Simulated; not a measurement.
# Mn2O2, PBEsol: a self-consistent calculation at fixed positions

Program: an electronic-structure code (development build), plane waves with its own PAW datasets. The cell is a known structure type with other elements put in, at an estimated volume. It was generated, and needn't be a real material.

## Input

Lengths are in Å, energies in eV and positions fractional. Keys for the starting density, mixing and convergence are left out.

```yaml
crystal:
  lattice:
    - [2.991069, 0.0, 0.0]
    - [0.0, 5.982138, 0.0]
    - [0.0, 0.0, 5.18452]
  atoms:
    - { symbol: Mn, position: [0.0, 0.0, 0.0], spin: 3.08, spin_axis: [0.563, -0.82026, 0.10106] }
    - { symbol: O, position: [0.5, 0.25, 0.5] }
    - { symbol: Mn, position: [0.0, 0.5, 0.0], spin: 3.08, spin_axis: [-0.27808, -0.359, -0.89095] }
    - { symbol: O, position: [0.5, 0.75, 0.5] }
kpoints:
  mp_grid: { grid: [6, 3, 4], shift: [0.0, 0.0, 0.0] }
magnetization:
  noncollinear: true
  spin_orbit: false
scf:
  occupations: { method: fermi_dirac, width: 0.1042 }
hamiltonian:
  pseudopotentials: { kind: paw }
  xc: pbesol
basis:
  ecutwfc: 420
```

## Result

The moments were held by a constraint that the input above leaves out: spin_locking {"lock_directions": true}.

- Free energy: -8846.1147 eV per cell, -2211.5287 eV per atom (its zero depends on the PAW datasets)
- Energy extrapolated to zero smearing: -8846.0536 eV per cell
- Valence electrons: 42
- k-points at the start of the run: 24
- Spin: spinor wavefunctions
- Total spin moment of the cell: about (1.9, -7.7, -5.2) μB

Electrons near each atom are the smooth valence density's integral over a sphere (radii in Å: Mn 1.40, O 0.95). The spheres may overlap, only waves up to 11 Å⁻¹ are summed, and the values aren't ionic charges. The spin moments are the program's own, under a smooth weight round each atom that overlaps its neighbours', so an atom can show some of a neighbour's spin and they needn't add up to the total.

| Atom | Electrons | Spin moment (x, y, z), μB |
|---|---|---|
| Mn 1 | 13.56 | 2.31, -3.37, 0.41 |
| O 2 | 5.14 | 0.25, -1.02, -0.68 |
| Mn 3 | 13.56 | -1.14, -1.48, -3.66 |
| O 4 | 5.14 | 0.25, -1.02, -0.68 |

Long-wave Fourier components of the smooth valence density, as its integral over the cell times exp(-iG·r), in electrons:

| h k l | d, Å | Re | Im |
|---|---|---|---|
| 0 0 1 | 5.184 | 14.6 | 0.00 |
| 0 2 0 | 2.991 | 11.7 | 0.00 |
| 1 0 0 | 2.991 | 11.7 | 0.00 |
| 0 0 2 | 2.592 | 26.6 | 0.00 |
| 0 2 1 | 2.591 | 26.4 | 0.00 |
| 0 2 -1 | 2.591 | 26.4 | 0.00 |
| 1 0 1 | 2.591 | 26.3 | 0.00 |
| 1 0 -1 | 2.591 | 26.3 | 0.00 |
| 1 2 0 | 2.115 | 22.1 | 0.00 |
| 1 -2 0 | 2.115 | 22.1 | 0.00 |
| 0 2 2 | 1.959 | 9.56 | 0.00 |
| 0 2 -2 | 1.959 | 9.56 | 0.00 |
| 1 0 2 | 1.959 | 9.53 | 0.00 |
| 1 0 -2 | 1.959 | 9.53 | 0.00 |
